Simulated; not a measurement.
# K2F2Si2O8, r2SCAN: a self-consistent calculation at fixed positions

Program: an electronic-structure code (development build), plane waves with its own PAW datasets. The cell is a known structure type with other elements put in, at an estimated volume, with no exact symmetry. It was generated, and needn't be a real material.

## Input

Lengths are in Å, energies in eV and positions fractional. Keys for the starting density, mixing and convergence are left out.

```yaml
crystal:
  lattice:
    - [2.58687265, 4.29542299, -0.0276632]
    - [-2.60288256, 4.30466692, 0.10234416]
    - [-0.21947842, 0.0727902, 9.27530794]
  atoms:
    - { symbol: K, position: [0.994249, 0.99994, 0.253085] }
    - { symbol: K, position: [0.032735, 0.968508, 0.74798] }
    - { symbol: F, position: [0.357809, 0.30969, 0.072357] }
    - { symbol: F, position: [0.644305, 0.681224, 0.55739] }
    - { symbol: Si, position: [0.333381, 0.37222, 0.436841] }
    - { symbol: Si, position: [0.692205, 0.634208, 0.947918] }
    - { symbol: O, position: [0.599426, 0.422109, 0.993785] }
    - { symbol: O, position: [0.972572, 0.622966, 0.985303] }
    - { symbol: O, position: [0.381765, 0.967332, 0.003817] }
    - { symbol: O, position: [0.00703, 0.635566, 0.494548] }
    - { symbol: O, position: [0.622201, 0.377457, 0.47968] }
    - { symbol: O, position: [0.396151, 0.005156, 0.495425] }
    - { symbol: O, position: [0.33088, 0.357529, 0.264371] }
    - { symbol: O, position: [0.671717, 0.653197, 0.762156] }
kpoints:
  mp_grid: { grid: [4, 4, 2], shift: [0.0, 0.0, 0.5] }
magnetization:
  spin_polarized: false
scf:
  occupations: { method: fermi_dirac }
  lower_state_search: "off"
hamiltonian:
  pseudopotentials: { kind: paw }
  xc: r2scan
basis:
  ecutwfc: 500
```

## Result

- Free energy: -10510.7941 eV per cell, -750.7710 eV per atom (its zero depends on the PAW datasets)
- Energy extrapolated to zero smearing: -10510.6245 eV per cell
- Valence electrons: 88
- k-points at the start of the run: 16
- Spin: not polarised

Electrons near each atom are the smooth valence density's integral over a sphere (radii in Å: K 1.40, F 0.96, Si 1.40, O 0.95). The spheres may overlap, only waves up to 11 Å⁻¹ are summed, and the values aren't ionic charges.

| Atom | Electrons |
|---|---|
| K 1 | 7.81 |
| K 2 | 7.81 |
| F 3 | 6.44 |
| F 4 | 6.50 |
| Si 5 | 7.14 |
| Si 6 | 8.69 |
| O 7 | 5.86 |
| O 8 | 5.88 |
| O 9 | 5.48 |
| O 10 | 5.64 |
| O 11 | 5.77 |
| O 12 | 5.56 |
| O 13 | 5.71 |
| O 14 | 5.59 |

Long-wave Fourier components of the smooth valence density, as its integral over the cell times exp(-iG·r), in electrons:

| h k l | d, Å | Re | Im |
|---|---|---|---|
| 0 0 1 | 9.266 | -0.43 | -1.27 |
| 0 0 2 | 4.633 | 19.2 | -0.94 |
| 0 1 0 | 4.446 | -6.22 | 3.91 |
| 1 0 0 | 4.434 | -6.70 | -0.14 |
| 1 1 0 | 4.300 | -2.94 | -0.39 |
| 0 1 1 | 4.090 | -16.4 | -4.60 |
| 1 0 -1 | 4.053 | 12.1 | -5.79 |
| 1 0 1 | 3.949 | -12.2 | -3.30 |
| 0 1 -1 | 3.933 | 14.0 | -4.88 |
| 1 1 1 | 3.925 | 13.8 | 2.04 |
| 1 1 -1 | 3.876 | -14.9 | 3.44 |
| 0 1 2 | 3.292 | -14.4 | 0.72 |
| 1 0 -2 | 3.258 | -14.6 | -1.23 |
| 1 1 2 | 3.178 | -15.2 | 1.33 |

This state isn't known to be the ground state.
